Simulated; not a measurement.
# LuO6IrBa2, r2SCAN: a self-consistent calculation at fixed positions

Program: an electronic-structure code (development build), plane waves with its own PAW datasets. The cell is a known structure type with other elements put in, at an estimated volume. It was generated, and needn't be a real material.

## Input

Lengths are in Å, energies in eV and positions fractional. Keys for the starting density, mixing and convergence are left out.

```yaml
crystal:
  lattice:
    - [0.0, 4.10309454, 4.10309454]
    - [4.10309454, 0.0, 4.10309454]
    - [4.10309454, 4.10309454, 0.0]
  atoms:
    - { symbol: Lu, position: [0.0, 0.0, 0.0] }
    - { symbol: O, position: [0.7369, 0.2631, 0.2631] }
    - { symbol: O, position: [0.2631, 0.7369, 0.2631] }
    - { symbol: O, position: [0.2631, 0.7369, 0.7369] }
    - { symbol: O, position: [0.7369, 0.2631, 0.7369] }
    - { symbol: O, position: [0.2631, 0.2631, 0.7369] }
    - { symbol: O, position: [0.7369, 0.7369, 0.2631] }
    - { symbol: Ir, position: [0.5, 0.5, 0.5] }
    - { symbol: Ba, position: [0.25, 0.25, 0.25] }
    - { symbol: Ba, position: [0.75, 0.75, 0.75] }
kpoints:
  mp_grid: { grid: [4, 4, 4], shift: [0.0, 0.0, 0.0] }
magnetization:
  spin_polarized: false
scf:
  occupations: { method: fermi_dirac }
  lower_state_search: "off"
hamiltonian:
  pseudopotentials: { kind: paw }
  xc: r2scan
basis:
  ecutwfc: 500
```

## Result

- Free energy: -42043.4041 eV per cell, -4204.3404 eV per atom (its zero depends on the PAW datasets)
- Energy extrapolated to zero smearing: -42043.2893 eV per cell
- Valence electrons: 98
- k-points at the start of the run: 8
- Spin: not polarised

Electrons near each atom are the smooth valence density's integral over a sphere (radii in Å: Lu 1.40, O 0.95, Ir 1.40, Ba 1.40). The spheres may overlap, only waves up to 11 Å⁻¹ are summed, and the values aren't ionic charges.

| Atom | Electrons |
|---|---|
| Lu 1 | 23.35 |
| O 2 | 5.76 |
| O 3 | 5.76 |
| O 4 | 5.76 |
| O 5 | 5.76 |
| O 6 | 5.76 |
| O 7 | 5.76 |
| Ir 8 | 16.84 |
| Ba 9 | 7.39 |
| Ba 10 | 7.39 |

Long-wave Fourier components of the smooth valence density, as its integral over the cell times exp(-iG·r), in electrons:

| h k l | d, Å | Re | Im |
|---|---|---|---|
| 0 0 1 | 4.738 | 5.05 | 0.00 |
| 0 1 0 | 4.738 | 5.05 | 0.00 |
| 1 0 0 | 4.738 | 5.05 | 0.00 |
| 1 1 1 | 4.738 | 5.05 | 0.00 |
| 0 1 1 | 4.103 | 32.1 | 0.00 |
| 1 0 1 | 4.103 | 32.1 | 0.00 |
| 1 1 0 | 4.103 | 32.1 | 0.00 |
| 0 1 -1 | 2.901 | 24.0 | 0.00 |
| 1 0 -1 | 2.901 | 24.0 | 0.00 |
| 1 1 2 | 2.901 | 24.0 | 0.00 |
| 1 2 1 | 2.901 | 24.0 | 0.00 |
| 1 -1 0 | 2.901 | 24.0 | 0.00 |
| 2 1 1 | 2.901 | 24.0 | 0.00 |
| 0 1 2 | 2.474 | 7.94 | 0.00 |

This state isn't known to be the ground state.
